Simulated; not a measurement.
# Si6Ag4Li6, a composed functional: a self-consistent calculation at fixed positions

Program: an electronic-structure code (development build), plane waves with its own PAW datasets. The cell is a known structure type with other elements put in, at an estimated volume, with no exact symmetry. It was generated, and needn't be a real material.

## Input

Lengths are in Å, energies in eV and positions fractional. Keys for the starting density, mixing and convergence are left out.

```yaml
crystal:
  lattice:
    - [6.26898403, -0.00461501, 0.00182957]
    - [-0.00461501, 6.19403164, 0.03107829]
    - [0.00186204, 0.03163741, 6.27912326]
  atoms:
    - { symbol: Si, position: [0.263909, 0.214212, 0.251696] }
    - { symbol: Si, position: [0.261223, 0.257805, 0.759522] }
    - { symbol: Si, position: [0.756652, 0.819356, 0.714381] }
    - { symbol: Si, position: [0.733051, 0.723654, 0.223149] }
    - { symbol: Ag, position: [0.015378, 0.96853, 0.00385] }
    - { symbol: Ag, position: [0.444736, 0.027884, 0.535675] }
    - { symbol: Ag, position: [0.502086, 0.475651, 0.007119] }
    - { symbol: Ag, position: [0.9892, 0.527975, 0.443305] }
    - { symbol: Li, position: [0.998663, 0.007906, 0.501006] }
    - { symbol: Li, position: [0.485182, 0.992668, 0.020365] }
    - { symbol: Li, position: [0.475045, 0.500623, 0.548475] }
    - { symbol: Li, position: [0.008012, 0.458032, 0.988591] }
    - { symbol: Si, position: [0.220522, 0.738729, 0.258135] }
    - { symbol: Si, position: [0.75096, 0.240172, 0.774205] }
    - { symbol: Li, position: [0.746285, 0.244309, 0.238394] }
    - { symbol: Li, position: [0.315944, 0.734229, 0.766764] }
kpoints:
  mp_grid: { grid: [3, 3, 3], shift: [0.5, 0.5, 0.5] }
magnetization:
  spin_polarized: false
scf:
  occupations: { method: gaussian, width: 0.0551 }
  lower_state_search: "off"
hamiltonian:
  pseudopotentials: { kind: paw }
  xc: { exchange: r2scan, correlation: pbe }
basis:
  ecutwfc: 500
```

## Result

- Free energy: -35476.1701 eV per cell, -2217.2606 eV per atom (its zero depends on the PAW datasets)
- Energy extrapolated to zero smearing: -35476.1612 eV per cell
- Valence electrons: 118
- k-points at the start of the run: 14
- Spin: not polarised

Electrons near each atom are the smooth valence density's integral over a sphere (radii in Å: Si 1.40, Ag 1.40, Li 1.40). The spheres may overlap, only waves up to 11 Å⁻¹ are summed, and the values aren't ionic charges.

| Atom | Electrons |
|---|---|
| Si 1 | 3.31 |
| Si 2 | 3.39 |
| Si 3 | 3.21 |
| Si 4 | 3.23 |
| Ag 5 | 18.25 |
| Ag 6 | 18.39 |
| Ag 7 | 18.28 |
| Ag 8 | 18.29 |
| Li 9 | 2.97 |
| Li 10 | 2.98 |
| Li 11 | 2.85 |
| Li 12 | 2.88 |
| Si 13 | 3.40 |
| Si 14 | 3.20 |
| Li 15 | 2.75 |
| Li 16 | 2.89 |

Long-wave Fourier components of the smooth valence density, as its integral over the cell times exp(-iG·r), in electrons:

| h k l | d, Å | Re | Im |
|---|---|---|---|
| 0 0 1 | 6.279 | 2.34 | -2.76 |
| 1 0 0 | 6.269 | -0.24 | -6.59 |
| 0 1 0 | 6.194 | 1.05 | -0.18 |
| 1 0 1 | 4.438 | 0.79 | -6.39 |
| 1 0 -1 | 4.435 | -2.18 | 12.5 |
| 0 1 1 | 4.432 | 0.77 | 8.39 |
| 1 -1 0 | 4.409 | 1.73 | -16.4 |
| 1 1 0 | 4.403 | 0.32 | 2.68 |
| 0 1 -1 | 4.387 | -2.73 | -8.75 |
| 1 -1 -1 | 3.620 | 46.5 | 1.64 |
| 1 1 1 | 3.618 | 48.1 | 4.79 |
| 1 -1 1 | 3.597 | 41.4 | 5.87 |
| 1 1 -1 | 3.592 | 46.7 | 1.39 |
| 0 0 2 | 3.139 | 44.0 | -0.48 |

This state isn't known to be the ground state.
